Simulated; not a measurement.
# LiGa2Ir, PBE: a self-consistent calculation at fixed positions

Program: an electronic-structure code (development build), plane waves with its own PAW datasets. The cell is a known structure type with other elements put in, at an estimated volume. It was generated, and needn't be a real material.

## Input

Lengths are in Å, energies in eV and positions fractional. Keys for the starting density, mixing and convergence are left out.

```yaml
crystal:
  lattice:
    - [0.0, 2.98515, 2.98515]
    - [2.98515, 0.0, 2.98515]
    - [2.98515, 2.98515, 0.0]
  atoms:
    - { symbol: Li, position: [0.0, 0.0, 0.0] }
    - { symbol: Ga, position: [0.25, 0.25, 0.25] }
    - { symbol: Ga, position: [0.75, 0.75, 0.75] }
    - { symbol: Ir, position: [0.5, 0.5, 0.5] }
kpoints:
  mp_grid: { grid: [5, 5, 5], shift: [0.0, 0.0, 0.0] }
magnetization:
  spin_polarized: false
scf:
  occupations: { method: fermi_dirac }
  lower_state_search: "off"
hamiltonian:
  pseudopotentials: { kind: paw }
  xc: pbe
basis:
  ecutwfc: 420
```

## Result

- Free energy: -19707.8768 eV per cell, -4926.9692 eV per atom (its zero depends on the PAW datasets)
- Energy extrapolated to zero smearing: -19707.8464 eV per cell
- Valence electrons: 46
- k-points at the start of the run: 10
- Spin: not polarised

Electrons near each atom are the smooth valence density's integral over a sphere (radii in Å: Li 1.40, Ga 1.40, Ir 1.40). The spheres may overlap, only waves up to 11 Å⁻¹ are summed, and the values aren't ionic charges.

| Atom | Electrons |
|---|---|
| Li 1 | 3.30 |
| Ga 2 | 12.39 |
| Ga 3 | 12.39 |
| Ir 4 | 16.30 |

Long-wave Fourier components of the smooth valence density, as the integral over the cell of the density times exp(-iG·r), in electrons:

| h k l | d, Å | Re | Im |
|---|---|---|---|
| 0 1 0 | 3.447 | -9.27 | 0.00 |
| 1 0 0 | 3.447 | -9.27 | 0.00 |
| 1 1 1 | 3.447 | -9.27 | 0.00 |
| 0 0 1 | 3.447 | -9.27 | 0.00 |
| 0 1 1 | 2.985 | -6.28 | 0.00 |
| 1 0 1 | 2.985 | -6.28 | 0.00 |
| 1 1 0 | 2.985 | -6.28 | 0.00 |
| 1 1 2 | 2.111 | 22.1 | 0.00 |
| 1 -1 0 | 2.111 | 22.1 | 0.00 |
| 0 1 -1 | 2.111 | 22.1 | 0.00 |
| 1 0 -1 | 2.111 | 22.1 | 0.00 |
| 1 2 1 | 2.111 | 22.1 | 0.00 |
| 2 1 1 | 2.111 | 22.1 | 0.00 |
| 1 2 2 | 1.800 | -3.15 | 0.00 |

This state isn't known to be the ground state.
